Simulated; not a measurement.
# F6Cr2Nd2, a composed functional: a self-consistent calculation at fixed positions

Program: an electronic-structure code (development build), plane waves with its own PAW datasets. The cell is a known structure type with other elements put in, then strained and with its atoms displaced. It was generated, and needn't be a real material.

## Input

Lengths are in Å, energies in eV and positions fractional. Keys for the starting density, mixing and convergence are left out.

```yaml
crystal:
  lattice:
    - [-0.520864, 5.703129, 0.032114]
    - [2.567222, 2.796796, 4.127494]
    - [2.59388, 2.75122, -4.113492]
  atoms:
    - { symbol: F, position: [0.927312, 0.258176, 0.28676] }
    - { symbol: F, position: [0.040419, 0.754108, 0.777023] }
    - { symbol: F, position: [0.543158, 0.16406, 0.736284] }
    - { symbol: F, position: [0.44102, 0.786025, 0.245452] }
    - { symbol: F, position: [0.422379, 0.265672, 0.268659] }
    - { symbol: F, position: [0.553917, 0.714553, 0.71979] }
    - { symbol: Cr, position: [0.487766, 0.511208, 0.49481] }
    - { symbol: Nd, position: [0.899795, 0.32987, 0.772977] }
    - { symbol: Nd, position: [0.028748, 0.728047, 0.260046] }
    - { symbol: Cr, position: [0.555924, 0.952836, 0.000971] }
kpoints:
  mp_grid: { grid: [4, 4, 4], shift: [0.5, 0.5, 0.5] }
magnetization:
  spin_polarized: false
scf:
  occupations: { method: cold, width: 0.0363 }
  lower_state_search: standard
hamiltonian:
  pseudopotentials: { kind: paw }
  xc: { exchange: r2scan, correlation: pbe }
basis:
  ecutwfc: 500
```

## Result

- Free energy: -26307.2161 eV per cell, -2630.7216 eV per atom (its zero depends on the PAW datasets)
- Energy extrapolated to zero smearing: -26307.2163 eV per cell
- Valence electrons: 98
- k-points at the start of the run: 32
- Spin: not polarised

Electrons near each atom are the smooth valence density's integral over a sphere (radii in Å: F 0.96, Cr 1.40, Nd 1.40). The spheres may overlap, only waves up to 11 Å⁻¹ are summed, and the values aren't ionic charges.

| Atom | Electrons |
|---|---|
| F 1 | 6.79 |
| F 2 | 6.80 |
| F 3 | 6.77 |
| F 4 | 6.86 |
| F 5 | 6.85 |
| F 6 | 6.86 |
| Cr 7 | 14.08 |
| Nd 8 | 11.67 |
| Nd 9 | 11.59 |
| Cr 10 | 14.65 |

Long-wave Fourier components of the smooth valence density, as its integral over the cell times exp(-iG·r), in electrons:

| h k l | d, Å | Re | Im |
|---|---|---|---|
| 1 1 0 | 4.704 | 2.03 | 0.48 |
| 0 0 1 | 4.668 | -1.80 | -0.52 |
| 1 0 1 | 4.657 | -9.09 | 3.42 |
| 0 1 0 | 4.645 | -4.19 | 6.02 |
| 1 0 0 | 4.266 | -16.7 | 6.75 |
| 0 1 -1 | 4.120 | 17.3 | 4.72 |
| 1 1 1 | 3.789 | -15.8 | -0.36 |
| 1 1 -1 | 2.982 | -21.4 | 2.05 |
| 1 -1 1 | 2.946 | -17.4 | -0.55 |
| 2 1 1 | 2.843 | 21.0 | 0.38 |
| 0 1 1 | 2.822 | 18.1 | 2.62 |
| 1 2 0 | 2.794 | -20.4 | 5.26 |
| 1 0 2 | 2.784 | -18.1 | 7.93 |
| 2 1 0 | 2.549 | 14.1 | -1.21 |

This state isn't known to be the ground state.
